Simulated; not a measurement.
# Al4Sb4Be, PBE: a self-consistent calculation at fixed positions

Program: an electronic-structure code (development build), plane waves with its own PAW datasets. The cell is a crystal's, with a point defect. It was generated, and needn't be a real material.

## Input

Lengths are in Å, energies in eV and positions fractional. Keys for the starting density, mixing and convergence are left out.

```yaml
crystal:
  lattice:
    - [-3.131936, 6.261335, 3.130366]
    - [3.130546, -3.131304, 6.260616]
    - [3.131655, 3.130904, -0.000754]
  atoms:
    - { symbol: Al, position: [0.008562, 0.987908, 0.001454] }
    - { symbol: Al, position: [0.993666, 0.500022, 0.512555] }
    - { symbol: Al, position: [0.511436, 0.747213, 0.76074] }
    - { symbol: Al, position: [0.497235, 0.240321, 0.255724] }
    - { symbol: Sb, position: [0.135387, 0.17951, 0.394392] }
    - { symbol: Sb, position: [0.113642, 0.699824, 0.926087] }
    - { symbol: Sb, position: [0.631035, 0.934174, 0.167026] }
    - { symbol: Sb, position: [0.595762, 0.438451, 0.714287] }
    - { symbol: Be, position: [0.352984, 0.128262, 0.87981] }
kpoints:
  mp_grid: { grid: [3, 3, 4], shift: [0.5, 0.5, 0.0] }
magnetization:
  spin_polarized: false
scf:
  occupations: { method: fermi_dirac }
  lower_state_search: "off"
hamiltonian:
  pseudopotentials: { kind: paw }
  xc: pbe
basis:
  ecutwfc: 420
```

## Result

- Free energy: -28178.6227 eV per cell, -3130.9581 eV per atom (its zero depends on the PAW datasets)
- Energy extrapolated to zero smearing: -28178.5639 eV per cell
- Valence electrons: 74
- k-points at the start of the run: 19
- Spin: not polarised

Electrons near each atom are the smooth valence density's integral over a sphere (radii in Å: Al 1.40, Sb 1.40, Be 1.31). The spheres may overlap, only waves up to 11 Å⁻¹ are summed, and the values aren't ionic charges.

| Atom | Electrons |
|---|---|
| Al 1 | 2.18 |
| Al 2 | 1.86 |
| Al 3 | 2.03 |
| Al 4 | 2.18 |
| Sb 5 | 13.27 |
| Sb 6 | 13.25 |
| Sb 7 | 13.22 |
| Sb 8 | 13.26 |
| Be 9 | 1.70 |

Long-wave Fourier components of the smooth valence density, as its integral over the cell times exp(-iG·r), in electrons:

| h k l | d, Å | Re | Im |
|---|---|---|---|
| 0 1 0 | 7.551 | 2.73 | 0.00 |
| 1 0 0 | 7.231 | -2.19 | -2.66 |
| 1 -1 0 | 5.747 | 4.42 | -3.45 |
| 1 1 0 | 4.820 | -0.80 | 2.08 |
| 0 0 1 | 4.235 | 5.15 | 0.14 |
| 1 0 1 | 4.234 | -0.91 | -1.48 |
| 1 -1 1 | 3.776 | 3.04 | -2.36 |
| 0 1 1 | 3.776 | -1.45 | -2.68 |
| 0 2 0 | 3.775 | -0.49 | -0.19 |
| 0 1 -1 | 3.616 | 6.78 | 39.8 |
| 2 0 0 | 3.615 | 6.38 | -39.4 |
| 1 -2 0 | 3.615 | 2.47 | 39.5 |
| 1 1 1 | 3.615 | -1.45 | 39.8 |
| 2 -1 0 | 3.508 | -6.77 | -2.35 |

This state isn't known to be the ground state.
